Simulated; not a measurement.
# CdSe4P2, a composed functional: a self-consistent calculation at fixed positions

Program: an electronic-structure code (development build), plane waves with its own PAW datasets. The cell is a known structure type with other elements put in, at an estimated volume. It was generated, and needn't be a real material.

## Input

Lengths are in Å, energies in eV and positions fractional. Keys for the starting density, mixing and convergence are left out.

```yaml
crystal:
  lattice:
    - [2.959537, 5.126069, 0.0]
    - [-2.959537, 5.126069, 0.0]
    - [-2.959537, 1.708686, 9.371612]
  atoms:
    - { symbol: Cd, position: [0.0, 0.0, 0.0] }
    - { symbol: Se, position: [0.3921, 0.2158, 0.1763] }
    - { symbol: Se, position: [0.6079, 0.7842, 0.8237] }
    - { symbol: P, position: [0.0884, 0.8232, 0.2652] }
    - { symbol: P, position: [0.9116, 0.1768, 0.7348] }
    - { symbol: Se, position: [0.208, 0.584, 0.624] }
    - { symbol: Se, position: [0.792, 0.416, 0.376] }
kpoints:
  mp_grid: { grid: [2, 3, 1], shift: [0, 0, 0] }
magnetization:
  spin_polarized: false
scf:
  occupations: { method: fermi_dirac }
hamiltonian:
  pseudopotentials: { kind: paw }
  xc:
    exchange: pbe
    correlation: pbe
    exx: { coeff: 0.271, omega: 0.119 }
basis:
  ecutwfc: 420
```

## Result

The hybrid ran on the mesh above. Its free energy and density were then corrected to a 4×4×2 mesh, by adding the change that a PBE run showed between the two meshes.

- Free energy: -31640.2018 eV per cell, -4520.0288 eV per atom (its zero depends on the PAW datasets)
- Valence electrons: 94
- k-points at the start of the run: 4
- Spin: not polarised

Electrons near each atom are the smooth valence density's integral over a sphere (radii in Å: Cd 1.40, Se 1.40, P 1.39). The spheres may overlap, only waves up to 11 Å⁻¹ are summed, and the values aren't ionic charges.

| Atom | Electrons |
|---|---|
| Cd 1 | 18.69 |
| Se 2 | 14.49 |
| Se 3 | 14.49 |
| P 4 | 3.68 |
| P 5 | 3.68 |
| Se 6 | 14.43 |
| Se 7 | 14.43 |

Long-wave Fourier components of the smooth valence density, as its integral over the cell times exp(-iG·r), in electrons:

| h k l | d, Å | Re | Im |
|---|---|---|---|
| 0 0 1 | 9.372 | 10.0 | 0.00 |
| 0 1 1 | 5.043 | 8.25 | 0.00 |
| 1 0 0 | 5.043 | 8.27 | 0.00 |
| 1 1 0 | 5.043 | 8.26 | 0.00 |
| 0 1 0 | 4.816 | 2.05 | 0.00 |
| 1 0 -1 | 4.816 | 2.08 | 0.00 |
| 1 1 1 | 4.816 | 2.07 | 0.00 |
| 0 0 2 | 4.686 | -5.14 | 0.00 |
| 1 0 1 | 4.142 | 1.97 | 0.00 |
| 0 1 2 | 4.142 | 1.99 | 0.00 |
| 1 1 -1 | 4.142 | 1.95 | 0.00 |
| 0 1 -1 | 3.788 | 58.2 | 0.00 |
| 1 1 2 | 3.788 | 58.1 | 0.00 |
| 1 0 -2 | 3.788 | 58.2 | 0.00 |

This state isn't known to be the ground state.
